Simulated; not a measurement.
# TiI3, PBE: a self-consistent calculation at fixed positions

Program: an electronic-structure code (development build), plane waves with its own PAW datasets. The system is an isolated atom, molecule or cluster in a periodic box.

## Input

Lengths are in Å, energies in eV and positions fractional. Keys for the starting density, mixing and convergence are left out.

```yaml
crystal:
  lattice:
    - [9.107411, 0.0, 0.0]
    - [0.0, 12.239025, 0.0]
    - [0.0, 0.0, 12.536348]
  atoms:
    - { symbol: Ti, position: [0.473937428, 0.548344917, 0.468783217], spin: 1 }
    - { symbol: I, position: [0.414886825, 0.635066556, 0.699774813] }
    - { symbol: I, position: [0.586740135, 0.692481422, 0.300225187] }
    - { symbol: I, position: [0.413259865, 0.307518578, 0.425271785] }
kpoints:
  mp_grid: { grid: [1, 1, 1], shift: [0.0, 0.0, 0.0] }
magnetization:
  spin_polarized: true
scf:
  occupations: { method: gaussian, width: 0.0277 }
hamiltonian:
  pseudopotentials: { kind: paw }
  xc: pbe
basis:
  ecutwfc: 420
```

## Result

- Free energy: -25038.2522 eV per cell, -6259.5631 eV per atom (its zero depends on the PAW datasets)
- Energy extrapolated to zero smearing: -25038.2522 eV per cell
- Valence electrons: 63
- k-points at the start of the run: 1
- Spin: collinear
- Total spin moment of the cell: about 1.0 μB

Electrons near each atom are the smooth valence density's integral over a sphere (radii in Å: Ti 1.40, I 1.40). The spheres may overlap, only waves up to 11 Å⁻¹ are summed, and the values aren't ionic charges. The spin moments are the program's own, from other spheres that don't overlap.

| Atom | Electrons | Spin moment, μB |
|---|---|---|
| Ti 1 | 10.23 | 1.16 |
| I 2 | 14.98 | -0.11 |
| I 3 | 15.01 | -0.08 |
| I 4 | 14.99 | -0.10 |

Long-wave Fourier components of the smooth valence density, as its integral over the cell times exp(-iG·r), in electrons:

| h k l | d, Å | Re | Im |
|---|---|---|---|
| 0 0 1 | 12.536 | -36.0 | -9.59 |
| 0 1 0 | 12.239 | -33.3 | 15.7 |
| 1 0 0 | 9.107 | -51.8 | -9.93 |
| 0 1 1 | 8.758 | 16.8 | 1.65 |
| 0 1 -1 | 8.758 | 23.5 | 1.81 |
| 1 0 1 | 7.368 | 41.3 | 16.7 |
| 1 0 -1 | 7.368 | 19.0 | 0.88 |
| 1 1 0 | 7.306 | 19.5 | -6.19 |
| 1 -1 0 | 7.306 | 36.5 | 19.9 |
| 1 1 1 | 6.313 | -14.2 | 9.56 |
| 1 1 -1 | 6.313 | -7.75 | -20.9 |
| 1 -1 1 | 6.313 | -32.3 | -19.3 |
| 1 -1 -1 | 6.313 | -15.4 | 11.8 |
| 0 0 2 | 6.268 | -5.94 | 15.8 |

This state isn't known to be the ground state.
